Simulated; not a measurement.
# Sb4Te8Fe2, PBE: a self-consistent calculation at fixed positions

Program: an electronic-structure code (development build), plane waves with its own PAW datasets. The cell is a known structure type with other elements put in, at an estimated volume. It was generated, and needn't be a real material.

## Input

Lengths are in Å, energies in eV and positions fractional. Keys for the starting density, mixing and convergence are left out.

```yaml
crystal:
  lattice:
    - [2.11068682, 3.65581749, 0.0]
    - [-4.22137364, 4.87442299, 13.6141762]
    - [2.11068682, 1.2186055, 13.6141762]
  atoms:
    - { symbol: Sb, position: [0.352, 0.216, 0.08] }
    - { symbol: Sb, position: [0.852, 0.716, 0.58] }
    - { symbol: Sb, position: [0.148, 0.284, 0.42] }
    - { symbol: Sb, position: [0.648, 0.784, 0.92] }
    - { symbol: Te, position: [0.281, 0.573, 0.865] }
    - { symbol: Te, position: [0.781, 0.073, 0.365] }
    - { symbol: Te, position: [0.219, 0.927, 0.635] }
    - { symbol: Te, position: [0.719, 0.427, 0.135] }
    - { symbol: Fe, position: [0.0, 0.0, 0.0] }
    - { symbol: Fe, position: [0.5, 0.5, 0.5] }
    - { symbol: Te, position: [0.074, 0.642, 0.21] }
    - { symbol: Te, position: [0.574, 0.142, 0.71] }
    - { symbol: Te, position: [0.426, 0.858, 0.29] }
    - { symbol: Te, position: [0.926, 0.358, 0.79] }
kpoints:
  mp_grid: { grid: [4, 3, 3], shift: [0.5, 0.5, 0.5] }
magnetization:
  spin_polarized: false
scf:
  occupations: { method: cold, width: 0.0174 }
hamiltonian:
  pseudopotentials: { kind: paw }
  xc: pbe
basis:
  ecutwfc: 420
```

## Result

- Free energy: -90731.1793 eV per cell, -6480.7985 eV per atom (its zero depends on the PAW datasets)
- Energy extrapolated to zero smearing: -90731.1795 eV per cell
- Valence electrons: 220
- k-points at the start of the run: 18
- Spin: not polarised

Electrons near each atom are the smooth valence density's integral over a sphere (radii in Å: Sb 1.40, Te 1.40, Fe 1.40). The spheres may overlap, only waves up to 11 Å⁻¹ are summed, and the values aren't ionic charges.

| Atom | Electrons |
|---|---|
| Sb 1 | 12.91 |
| Sb 2 | 12.91 |
| Sb 3 | 12.91 |
| Sb 4 | 12.91 |
| Te 5 | 14.09 |
| Te 6 | 14.09 |
| Te 7 | 14.09 |
| Te 8 | 14.09 |
| Fe 9 | 14.88 |
| Fe 10 | 14.88 |
| Te 11 | 13.96 |
| Te 12 | 13.96 |
| Te 13 | 13.96 |
| Te 14 | 13.96 |

Long-wave Fourier components of the smooth valence density, as its integral over the cell times exp(-iG·r), in electrons:

| h k l | d, Å | Re | Im |
|---|---|---|---|
| 0 1 1 | 13.614 | -5.36 | 0.00 |
| 0 2 2 | 6.807 | 9.47 | 0.00 |
| 0 3 3 | 4.538 | -3.32 | 0.00 |
| 1 1 0 | 3.641 | 5.24 | 0.00 |
| 1 0 1 | 3.641 | 5.24 | 0.00 |
| 0 2 0 | 3.641 | 5.26 | 0.00 |
| 1 2 1 | 3.599 | 1.00 | 0.00 |
| 1 -1 0 | 3.599 | 1.00 | 0.00 |
| 0 1 -1 | 3.599 | 1.02 | 0.00 |
| 1 0 -1 | 3.442 | 10.3 | 0.00 |
| 1 1 2 | 3.442 | 10.3 | 0.00 |
| 0 3 1 | 3.442 | 10.3 | 0.00 |
| 0 4 4 | 3.404 | 5.49 | 0.00 |
| 1 3 2 | 3.337 | 3.68 | 0.00 |

This state isn't known to be the ground state.
